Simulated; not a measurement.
# NSiC, Hartree-Fock: a self-consistent calculation at fixed positions

Program: an electronic-structure code (development build), plane waves with its own PAW datasets. The cell is a known structure type with other elements put in, then strained and with its atoms displaced. It was generated, and needn't be a real material.

## Input

Lengths are in Å, energies in eV and positions fractional. Keys for the starting density, mixing and convergence are left out.

```yaml
crystal:
  lattice:
    - [-0.030678, 2.126123, 2.114662]
    - [2.146232, -0.060118, 2.144101]
    - [2.14514, 2.15447, -0.059025]
  atoms:
    - { symbol: "N", position: [0.24698, 0.277173, 0.251044] }
    - { symbol: Si, position: [0.009548, 0.956087, 0.032632] }
    - { symbol: C, position: [0.727224, 0.754397, 0.775128] }
kpoints:
  mp_grid: { grid: [4, 4, 4], shift: [0, 0, 0] }
magnetization:
  spin_polarized: false
scf:
  occupations: { method: methfessel_paxton, width: 0.0687 }
hamiltonian:
  pseudopotentials: { kind: paw }
  xc: hf
basis:
  ecutwfc: 420
```

## Result

The hybrid ran on the mesh above. Its free energy and density were then corrected to a 7×7×7 mesh, by adding the change that a PBE run showed between the two meshes.

- Free energy: -1235.1048 eV per cell, -411.7016 eV per atom (its zero depends on the PAW datasets)
- Valence electrons: 13
- k-points at the start of the run: 36
- Spin: not polarised

Electrons near each atom are the smooth valence density's integral over a sphere (radii in Å: N 1.02, Si 1.40, C 1.06). The spheres may overlap, only waves up to 11 Å⁻¹ are summed, and the values aren't ionic charges.

| Atom | Electrons |
|---|---|
| N 1 | 5.24 |
| Si 2 | 6.48 |
| C 3 | 4.33 |

Long-wave Fourier components of the smooth valence density, as its integral over the cell times exp(-iG·r), in electrons:

| h k l | d, Å | Re | Im |
|---|---|---|---|
| 0 1 0 | 2.532 | 0.21 | -0.59 |
| 0 0 1 | 2.531 | 0.89 | -1.04 |
| 1 0 0 | 2.487 | 0.34 | -0.98 |
| 1 1 1 | 2.440 | 0.85 | 0.96 |
| 1 0 1 | 2.169 | -3.73 | -0.12 |
| 0 1 1 | 2.161 | -3.70 | 0.83 |
| 1 1 0 | 2.157 | -3.73 | 0.29 |
| 0 1 -1 | 1.562 | 1.72 | -0.20 |
| 1 -1 0 | 1.542 | 1.43 | 0.38 |
| 1 0 -1 | 1.538 | 1.51 | 0.18 |
| 1 1 2 | 1.519 | 1.38 | -0.25 |
| 1 2 1 | 1.516 | 1.34 | -0.46 |
| 2 1 1 | 1.499 | 1.13 | -0.10 |
| 1 -1 1 | 1.325 | -0.14 | -0.20 |

A later search on this cell and these settings reached a state 61 meV per atom lower, so the state above isn't the ground state.
